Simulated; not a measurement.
# TlHgN3B6, PBE: a self-consistent calculation at fixed positions

Program: an electronic-structure code (development build), plane waves with its own PAW datasets. The cell is a known structure type with other elements put in, then strained and with its atoms displaced. It was generated, and needn't be a real material.

## Input

Lengths are in Å, energies in eV and positions fractional. Keys for the starting density, mixing and convergence are left out.

```yaml
crystal:
  lattice:
    - [5.225031, -0.014976, -0.015464]
    - [-0.014976, 5.207293, 0.010835]
    - [-0.015464, 0.010835, 5.234581]
  atoms:
    - { symbol: Tl, position: [0.008859, 0.002387, 0.008496] }
    - { symbol: Hg, position: [0.500499, 0.51018, 0.478635] }
    - { symbol: "N", position: [0.02242, 0.49344, 0.479521] }
    - { symbol: "N", position: [0.489971, 0.005767, 0.472764] }
    - { symbol: "N", position: [0.513693, 0.476209, 0.984733] }
    - { symbol: B, position: [0.009229, 0.244666, 0.500272] }
    - { symbol: B, position: [0.994748, 0.744097, 0.466337] }
    - { symbol: B, position: [0.521626, 0.999617, 0.243633] }
    - { symbol: B, position: [0.492939, 0.975599, 0.76692] }
    - { symbol: B, position: [0.235464, 0.482052, 0.980273] }
    - { symbol: B, position: [0.761889, 0.508704, 0.990188] }
kpoints:
  mp_grid: { grid: [4, 4, 4], shift: [0.5, 0.5, 0.5] }
magnetization:
  spin_polarized: false
scf:
  occupations: { method: fermi_dirac }
  lower_state_search: "off"
hamiltonian:
  pseudopotentials: { kind: paw }
  xc: pbe
basis:
  ecutwfc: 420
```

## Result

- Free energy: -27329.1276 eV per cell, -2484.4661 eV per atom (its zero depends on the PAW datasets)
- Energy extrapolated to zero smearing: -27329.0401 eV per cell
- Valence electrons: 66
- k-points at the start of the run: 32
- Spin: not polarised

Electrons near each atom are the smooth valence density's integral over a sphere (radii in Å: Tl 1.40, Hg 1.40, N 1.02, B 1.15). The spheres may overlap, only waves up to 11 Å⁻¹ are summed, and the values aren't ionic charges.

| Atom | Electrons |
|---|---|
| Tl 1 | 11.24 |
| Hg 2 | 18.56 |
| N 3 | 5.45 |
| N 4 | 5.33 |
| N 5 | 5.28 |
| B 6 | 3.33 |
| B 7 | 3.27 |
| B 8 | 3.72 |
| B 9 | 2.55 |
| B 10 | 2.81 |
| B 11 | 3.31 |

Long-wave Fourier components of the smooth valence density, as its integral over the cell times exp(-iG·r), in electrons:

| h k l | d, Å | Re | Im |
|---|---|---|---|
| 0 0 1 | 5.234 | -10.3 | -3.80 |
| 1 0 0 | 5.225 | -10.5 | -0.81 |
| 0 1 0 | 5.207 | -10.7 | 0.19 |
| 1 0 -1 | 3.709 | 15.3 | -0.40 |
| 0 1 1 | 3.699 | 16.0 | -0.79 |
| 1 -1 0 | 3.699 | 15.7 | 0.35 |
| 1 0 1 | 3.687 | 15.8 | 1.71 |
| 0 1 -1 | 3.684 | 15.5 | -1.85 |
| 1 1 0 | 3.678 | 14.8 | -1.21 |
| 1 -1 -1 | 3.031 | 4.16 | -1.55 |
| 1 1 -1 | 3.011 | 3.39 | 0.84 |
| 1 -1 1 | 3.011 | 3.81 | -2.78 |
| 1 1 1 | 3.007 | 4.46 | -0.35 |
| 0 0 2 | 2.617 | 27.3 | 5.72 |

This state isn't known to be the ground state.
